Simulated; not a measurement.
# Ba7Ti7O21, PBE: a self-consistent calculation at fixed positions

Program: an electronic-structure code (development build), plane waves with its own PAW datasets. The cell is a slab in vacuum. It was generated, and needn't be a real material.

## Input

Lengths are in Å, energies in eV and positions fractional. Keys for the starting density, mixing and convergence are left out.

```yaml
crystal:
  lattice:
    - [4.006244, 0.0, 0.0]
    - [-0.04651, -3.98505, 0.0]
    - [0.0, 0.0, 43.95805789]
  atoms:
    - { symbol: Ba, position: [0.99514, 0.984048, 0.23921481] }
    - { symbol: Ba, position: [0.955424, 0.036479, 0.33734337] }
    - { symbol: Ba, position: [0.952124, 0.135362, 0.43230382] }
    - { symbol: Ba, position: [0.87193, 0.124299, 0.52355837] }
    - { symbol: Ba, position: [0.933703, 0.146571, 0.61775798] }
    - { symbol: Ba, position: [0.905629, 0.198689, 0.70850283] }
    - { symbol: Ba, position: [0.881443, 0.21319, 0.80464708] }
    - { symbol: Ti, position: [0.505475, 0.527861, 0.19407246] }
    - { symbol: Ti, position: [0.478746, 0.546905, 0.29283133] }
    - { symbol: Ti, position: [0.485996, 0.616997, 0.38324904] }
    - { symbol: Ti, position: [0.474025, 0.636503, 0.47437803] }
    - { symbol: Ti, position: [0.426879, 0.696242, 0.5708395] }
    - { symbol: Ti, position: [0.438775, 0.70019, 0.66459467] }
    - { symbol: Ti, position: [0.374704, 0.74399, 0.76284301] }
    - { symbol: O, position: [0.029437, 0.473375, 0.20094067] }
    - { symbol: O, position: [0.921561, 0.50129, 0.28821259] }
    - { symbol: O, position: [0.925347, 0.540961, 0.37967284] }
    - { symbol: O, position: [0.971467, 0.622174, 0.48067954] }
    - { symbol: O, position: [0.933359, 0.610413, 0.56966314] }
    - { symbol: O, position: [0.874483, 0.678633, 0.66176445] }
    - { symbol: O, position: [0.879337, 0.725878, 0.7526456] }
    - { symbol: O, position: [0.519516, 0.543897, 0.24104959] }
    - { symbol: O, position: [0.537765, 0.570254, 0.33596212] }
    - { symbol: O, position: [0.502049, 0.592724, 0.43118445] }
    - { symbol: O, position: [0.381404, 0.582372, 0.52190286] }
    - { symbol: O, position: [0.445011, 0.666891, 0.61438831] }
    - { symbol: O, position: [0.403203, 0.736977, 0.708407] }
    - { symbol: O, position: [0.378894, 0.757081, 0.80663386] }
    - { symbol: O, position: [0.44046, 0.020923, 0.19336614] }
    - { symbol: O, position: [0.475629, 0.006831, 0.28739144] }
    - { symbol: O, position: [0.456068, 0.102454, 0.38075752] }
    - { symbol: O, position: [0.4615, 0.106937, 0.47474151] }
    - { symbol: O, position: [0.435028, 0.214132, 0.5686619] }
    - { symbol: O, position: [0.410531, 0.206522, 0.66253355] }
    - { symbol: O, position: [0.432658, 0.203312, 0.75715282] }
kpoints:
  mp_grid: { grid: [5, 5, 1], shift: [0.0, 0.0, 0.0] }
magnetization:
  spin_polarized: false
scf:
  occupations: { method: fermi_dirac, width: 0.0174 }
  lower_state_search: "off"
hamiltonian:
  pseudopotentials: { kind: paw }
  xc: pbe
efield:
  axis: 3
  dipole_correction: true
basis:
  ecutwfc: 420
```

## Result

- Free energy: -71108.9752 eV per cell, -2031.6850 eV per atom (its zero depends on the PAW datasets)
- Energy extrapolated to zero smearing: -71108.9722 eV per cell
- Valence electrons: 280
- k-points at the start of the run: 13
- Spin: not polarised

Electrons near each atom are the smooth valence density's integral over a sphere (radii in Å: Ba 1.40, Ti 1.40, O 0.95). The spheres may overlap, only waves up to 11 Å⁻¹ are summed, and the values aren't ionic charges.

| Atom | Electrons |
|---|---|
| Ba 1 | 7.47 |
| Ba 2 | 7.48 |
| Ba 3 | 7.45 |
| Ba 4 | 7.46 |
| Ba 5 | 7.44 |
| Ba 6 | 7.44 |
| Ba 7 | 7.39 |
| Ti 8 | 11.26 |
| Ti 9 | 11.95 |
| Ti 10 | 11.72 |
| Ti 11 | 11.78 |
| Ti 12 | 11.62 |
| Ti 13 | 11.99 |
| Ti 14 | 11.59 |
| O 15 | 5.65 |
| O 16 | 5.70 |
| O 17 | 5.72 |
| O 18 | 5.68 |
| O 19 | 5.67 |
| O 20 | 5.76 |
| O 21 | 5.64 |
| O 22 | 5.61 |
| O 23 | 5.73 |
| O 24 | 5.72 |
| O 25 | 5.62 |
| O 26 | 5.68 |
| O 27 | 5.66 |
| O 28 | 5.63 |
| O 29 | 5.63 |
| O 30 | 5.69 |
| O 31 | 5.69 |
| O 32 | 5.72 |
| O 33 | 5.69 |
| O 34 | 5.71 |
| O 35 | 5.68 |

Long-wave Fourier components of the smooth valence density, as its integral over the cell times exp(-iG·r), in electrons:

| h k l | d, Å | Re | Im |
|---|---|---|---|
| 0 0 1 | 43.958 | -120 | -3.78 |
| 0 0 2 | 21.979 | -55.5 | -3.63 |
| 0 0 3 | 14.653 | 3.80 | 1.28 |
| 0 0 4 | 10.989 | 30.3 | 4.38 |
| 0 0 5 | 8.792 | 21.9 | 3.58 |
| 0 0 6 | 7.326 | -0.54 | -1.29 |
| 0 0 7 | 6.280 | -23.2 | -8.69 |
| 0 0 8 | 5.495 | -15.8 | -3.80 |
| 0 0 9 | 4.884 | 10.0 | 1.81 |
| 0 0 10 | 4.396 | 14.7 | 41.8 |
| 1 0 0 | 4.006 | -58.4 | -8.66 |
| 0 0 11 | 3.996 | 8.81 | -53.8 |
| 1 0 1 | 3.989 | 35.3 | 7.33 |
| 1 0 -1 | 3.989 | 15.7 | -5.01 |

This state isn't known to be the ground state.
